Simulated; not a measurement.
# Th4Ag8, a composed functional: a self-consistent calculation at fixed positions

Program: an electronic-structure code (development build), plane waves with its own PAW datasets. The cell is a known structure type with other elements put in, at an estimated volume. It was generated, and needn't be a real material.

## Input

Lengths are in Å, energies in eV and positions fractional. Keys for the starting density, mixing and convergence are left out.

```yaml
crystal:
  lattice:
    - [2.979034, 5.159837, 0.0]
    - [-2.979034, 5.159837, 0.0]
    - [0.0, 0.0, 9.810565]
  atoms:
    - { symbol: Th, position: [0.33333, 0.33334, 0.06681] }
    - { symbol: Th, position: [0.66667, 0.66666, 0.56681] }
    - { symbol: Th, position: [0.33333, 0.33334, 0.43319] }
    - { symbol: Th, position: [0.66667, 0.66666, 0.93319] }
    - { symbol: Ag, position: [0.0, 0.0, 0.0] }
    - { symbol: Ag, position: [0.0, 0.0, 0.5] }
    - { symbol: Ag, position: [0.33977, 0.83011, 0.25] }
    - { symbol: Ag, position: [0.16988, 0.16989, 0.75] }
    - { symbol: Ag, position: [0.83012, 0.33976, 0.25] }
    - { symbol: Ag, position: [0.66023, 0.16989, 0.75] }
    - { symbol: Ag, position: [0.83012, 0.83011, 0.25] }
    - { symbol: Ag, position: [0.16988, 0.66024, 0.75] }
kpoints:
  mp_grid: { grid: [4, 4, 2], shift: [0.0, 0.0, 0.5] }
magnetization:
  spin_polarized: false
scf:
  occupations: { method: fermi_dirac }
  lower_state_search: "off"
hamiltonian:
  pseudopotentials: { kind: paw }
  xc: { exchange: r2scan, correlation: pbesol }
basis:
  ecutwfc: 500
```

## Result

- Free energy: -113939.9584 eV per cell, -9494.9965 eV per atom (its zero depends on the PAW datasets)
- Energy extrapolated to zero smearing: -113939.7643 eV per cell
- Valence electrons: 200
- k-points at the start of the run: 4
- Spin: not polarised

Electrons near each atom are the smooth valence density's integral over a sphere (radii in Å: Th 1.40, Ag 1.40). The spheres may overlap, only waves up to 11 Å⁻¹ are summed, and the values aren't ionic charges.

| Atom | Electrons |
|---|---|
| Th 1 | 8.42 |
| Th 2 | 8.42 |
| Th 3 | 8.42 |
| Th 4 | 8.42 |
| Ag 5 | 18.04 |
| Ag 6 | 18.04 |
| Ag 7 | 18.05 |
| Ag 8 | 18.05 |
| Ag 9 | 18.05 |
| Ag 10 | 18.05 |
| Ag 11 | 18.05 |
| Ag 12 | 18.05 |

Long-wave Fourier components of the smooth valence density, as the integral over the cell of the density times exp(-iG·r), in electrons:

| h k l | d, Å | Re | Im |
|---|---|---|---|
| 0 1 0 | 5.160 | 31.4 | 0.00 |
| 1 0 0 | 5.160 | 31.4 | 0.00 |
| 1 1 0 | 5.160 | 31.4 | 0.00 |
| 0 0 2 | 4.905 | -44.8 | 0.00 |
| 0 1 1 | 4.567 | 18.8 | 0.00 |
| 0 1 -1 | 4.567 | -18.8 | 0.00 |
| 1 0 1 | 4.567 | 18.8 | 0.00 |
| 1 0 -1 | 4.567 | -18.8 | 0.00 |
| 1 1 1 | 4.567 | -18.8 | 0.00 |
| 1 1 -1 | 4.567 | 18.8 | 0.00 |
| 0 1 2 | 3.555 | 9.45 | 0.00 |
| 0 1 -2 | 3.555 | 9.45 | 0.00 |
| 1 0 2 | 3.555 | 9.45 | 0.00 |
| 1 0 -2 | 3.555 | 9.45 | 0.00 |

This state isn't known to be the ground state.
